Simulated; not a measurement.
# Pd6Lu2B2, PBE: a self-consistent calculation at fixed positions

Program: an electronic-structure code (development build), plane waves with its own PAW datasets. The cell is strained, with displaced atoms. It was generated, and needn't be a real material.

## Input

Lengths are in Å, energies in eV and positions fractional. Keys for the starting density, mixing and convergence are left out.

```yaml
crystal:
  lattice:
    - [8.411043, -0.000893, -0.003667]
    - [-0.000446, 4.203193, -0.003456]
    - [-0.001834, -0.003456, 4.20363]
  atoms:
    - { symbol: Pd, position: [0.999235, 0.503236, 0.49978] }
    - { symbol: Pd, position: [0.499888, 0.496858, 0.489396] }
    - { symbol: Pd, position: [0.253757, 0.000486, 0.49809] }
    - { symbol: Pd, position: [0.745856, 0.996637, 0.508736] }
    - { symbol: Pd, position: [0.253499, 0.495338, 0.00141] }
    - { symbol: Pd, position: [0.755069, 0.502755, 0.003649] }
    - { symbol: Lu, position: [0.998422, 0.999899, 0.000648] }
    - { symbol: Lu, position: [0.495534, 0.994139, 0.016227] }
    - { symbol: B, position: [0.24591, 0.515671, 0.512858] }
    - { symbol: B, position: [0.756216, 0.500837, 0.501211] }
kpoints:
  mp_grid: { grid: [2, 4, 4], shift: [0.0, 0.0, 0.0] }
magnetization:
  spin_polarized: false
scf:
  occupations: { method: fermi_dirac }
  lower_state_search: "off"
hamiltonian:
  pseudopotentials: { kind: paw }
  xc: pbe
basis:
  ecutwfc: 420
```

## Result

- Free energy: -71619.7539 eV per cell, -7161.9754 eV per atom (its zero depends on the PAW datasets)
- Energy extrapolated to zero smearing: -71619.6348 eV per cell
- Valence electrons: 164
- k-points at the start of the run: 20
- Spin: not polarised

Electrons near each atom are the smooth valence density's integral over a sphere (radii in Å: Pd 1.40, Lu 1.40, B 1.15). The spheres may overlap, only waves up to 11 Å⁻¹ are summed, and the values aren't ionic charges.

| Atom | Electrons |
|---|---|
| Pd 1 | 17.62 |
| Pd 2 | 17.53 |
| Pd 3 | 17.59 |
| Pd 4 | 17.57 |
| Pd 5 | 17.58 |
| Pd 6 | 17.57 |
| Lu 7 | 22.88 |
| Lu 8 | 22.91 |
| B 9 | 3.30 |
| B 10 | 3.30 |

Long-wave Fourier components of the smooth valence density, as its integral over the cell times exp(-iG·r), in electrons:

| h k l | d, Å | Re | Im |
|---|---|---|---|
| 1 0 0 | 8.411 | -0.49 | -0.36 |
| 2 0 0 | 4.205 | 7.73 | 3.22 |
| 0 0 1 | 4.204 | 7.63 | -2.77 |
| 0 1 0 | 4.203 | 7.69 | 1.07 |
| 1 0 -1 | 3.761 | 1.39 | -3.15 |
| 1 -1 0 | 3.760 | -0.15 | -0.28 |
| 1 1 0 | 3.760 | -1.68 | -0.55 |
| 1 0 1 | 3.759 | 0.13 | 2.36 |
| 0 1 -1 | 2.975 | 13.4 | 0.41 |
| 2 0 -1 | 2.974 | 13.3 | 5.30 |
| 2 -1 0 | 2.973 | 13.5 | -0.59 |
| 2 1 0 | 2.973 | 13.5 | 0.25 |
| 2 0 1 | 2.972 | 13.6 | -0.42 |
| 0 1 1 | 2.970 | 13.5 | -0.15 |

This state isn't known to be the ground state.
